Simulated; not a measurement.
# CuNiSb2, PBE: a self-consistent calculation at fixed positions

Program: an electronic-structure code (development build), plane waves with its own PAW datasets. The cell is disordered. It was generated, and needn't be a real material.

## Input

Lengths are in Å, energies in eV and positions fractional. Keys for the starting density, mixing and convergence are left out.

```yaml
crystal:
  lattice:
    - [3.629154, 0.603726, 0.235205]
    - [-0.533443, 4.909496, 0.242519]
    - [-0.538565, 0.299744, 4.091268]
  atoms:
    - { symbol: Cu, position: [0.465659, 0.641039, 0.706362] }
    - { symbol: Ni, position: [0.930316, 0.020049, 0.730841] }
    - { symbol: Sb, position: [0.369517, 0.09493, 0.239614] }
    - { symbol: Sb, position: [0.942315, 0.607468, 0.23257] }
kpoints:
  mp_grid: { grid: [5, 4, 5], shift: [0.5, 0.5, 0.0] }
magnetization:
  spin_polarized: false
scf:
  occupations: { method: fermi_dirac }
  lower_state_search: "off"
hamiltonian:
  pseudopotentials: { kind: paw }
  xc: pbe
basis:
  ecutwfc: 420
```

## Result

- Free energy: -25432.7582 eV per cell, -6358.1896 eV per atom (its zero depends on the PAW datasets)
- Energy extrapolated to zero smearing: -25432.7204 eV per cell
- Valence electrons: 67
- k-points at the start of the run: 50
- Spin: not polarised

Electrons near each atom are the smooth valence density's integral over a sphere (radii in Å: Cu 1.40, Ni 1.38, Sb 1.40). The spheres may overlap, only waves up to 11 Å⁻¹ are summed, and the values aren't ionic charges.

| Atom | Electrons |
|---|---|
| Cu 1 | 18.53 |
| Ni 2 | 17.53 |
| Sb 3 | 13.15 |
| Sb 4 | 13.18 |

Long-wave Fourier components of the smooth valence density, as the integral over the cell of the density times exp(-iG·r), in electrons:

| h k l | d, Å | Re | Im |
|---|---|---|---|
| 0 1 0 | 4.888 | 5.74 | 11.9 |
| 0 0 1 | 4.092 | -4.35 | 9.14 |
| 1 0 0 | 3.673 | 0.64 | -0.96 |
| 0 1 1 | 3.376 | -8.43 | 1.68 |
| 1 1 0 | 3.036 | 7.27 | -4.14 |
| 0 1 -1 | 2.944 | 9.19 | -6.68 |
| 1 -1 0 | 2.846 | 12.1 | 4.07 |
| 1 0 -1 | 2.821 | 8.60 | 3.57 |
| 1 0 1 | 2.653 | -2.82 | -3.27 |
| 1 -1 -1 | 2.491 | 28.2 | -26.2 |
| 1 1 1 | 2.480 | -0.65 | 37.6 |
| 0 2 0 | 2.444 | 13.4 | -29.8 |
| 1 1 -1 | 2.399 | -10.0 | -32.9 |
| 0 2 1 | 2.239 | 1.44 | 7.22 |

This state isn't known to be the ground state. Spin polarisation was switched off, and a magnetic state may lie much lower.
